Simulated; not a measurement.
# Zr2LaZn2, r2SCANh: a self-consistent calculation at fixed positions

Program: an electronic-structure code (development build), plane waves with its own PAW datasets. The cell is a known structure type with other elements put in, then strained and with its atoms displaced. It was generated, and needn't be a real material.

## Input

Lengths are in Å, energies in eV and positions fractional. Keys for the starting density, mixing and convergence are left out.

```yaml
crystal:
  lattice:
    - [-0.034455, 4.432706, -0.031457]
    - [4.433686, -0.034455, 0.001419]
    - [2.197794, 2.239491, -5.647145]
  atoms:
    - { symbol: Zr, position: [0.654033, 0.230808, 0.581044] }
    - { symbol: Zr, position: [0.248912, 0.745091, 0.508698] }
    - { symbol: La, position: [0.987747, 0.922284, 0.010388] }
    - { symbol: Zn, position: [0.369312, 0.382049, 0.221041] }
    - { symbol: Zn, position: [0.643762, 0.608813, 0.746638] }
kpoints:
  mp_grid: { grid: [3, 3, 2], shift: [0, 0, 0] }
magnetization:
  spin_polarized: false
scf:
  occupations: { method: fermi_dirac, width: 0.1099 }
hamiltonian:
  pseudopotentials: { kind: paw }
  xc: r2scanh
basis:
  ecutwfc: 500
```

## Result

The hybrid ran on the mesh above. Its free energy and density were then corrected to a 5×4×3 mesh, by adding the change that an r2SCAN run showed between the two meshes.

- Free energy: -21302.9320 eV per cell, -4260.5864 eV per atom (its zero depends on the PAW datasets)
- Valence electrons: 59
- k-points at the start of the run: 10
- Spin: not polarised

Electrons near each atom are the smooth valence density's integral over a sphere (radii in Å: Zr 1.40, La 1.40, Zn 1.40). The spheres may overlap, only waves up to 11 Å⁻¹ are summed, and the values aren't ionic charges.

| Atom | Electrons |
|---|---|
| Zr 1 | 10.26 |
| Zr 2 | 10.13 |
| La 3 | 8.21 |
| Zn 4 | 11.39 |
| Zn 5 | 11.96 |

Long-wave Fourier components of the smooth valence density, as its integral over the cell times exp(-iG·r), in electrons:

| h k l | d, Å | Re | Im |
|---|---|---|---|
| 0 0 1 | 5.632 | -8.32 | 4.88 |
| 1 0 1 | 4.144 | -8.58 | -0.85 |
| 0 1 0 | 4.126 | -8.74 | 2.49 |
| 0 1 1 | 4.125 | -5.39 | 0.11 |
| 1 0 0 | 4.104 | -11.1 | -0.39 |
| 1 -1 0 | 3.159 | 9.44 | -5.62 |
| 1 1 1 | 3.110 | 8.76 | 2.34 |
| 1 0 2 | 2.885 | 13.8 | 0.80 |
| 0 1 -1 | 2.866 | 10.1 | 0.17 |
| 0 1 2 | 2.864 | 9.88 | 5.76 |
| 1 0 -1 | 2.845 | 19.5 | 1.85 |
| 0 0 2 | 2.816 | -4.10 | -9.07 |
| 1 -1 1 | 2.768 | 17.2 | -1.95 |
| 1 -1 -1 | 2.743 | 10.1 | 3.59 |

This state isn't known to be the ground state.
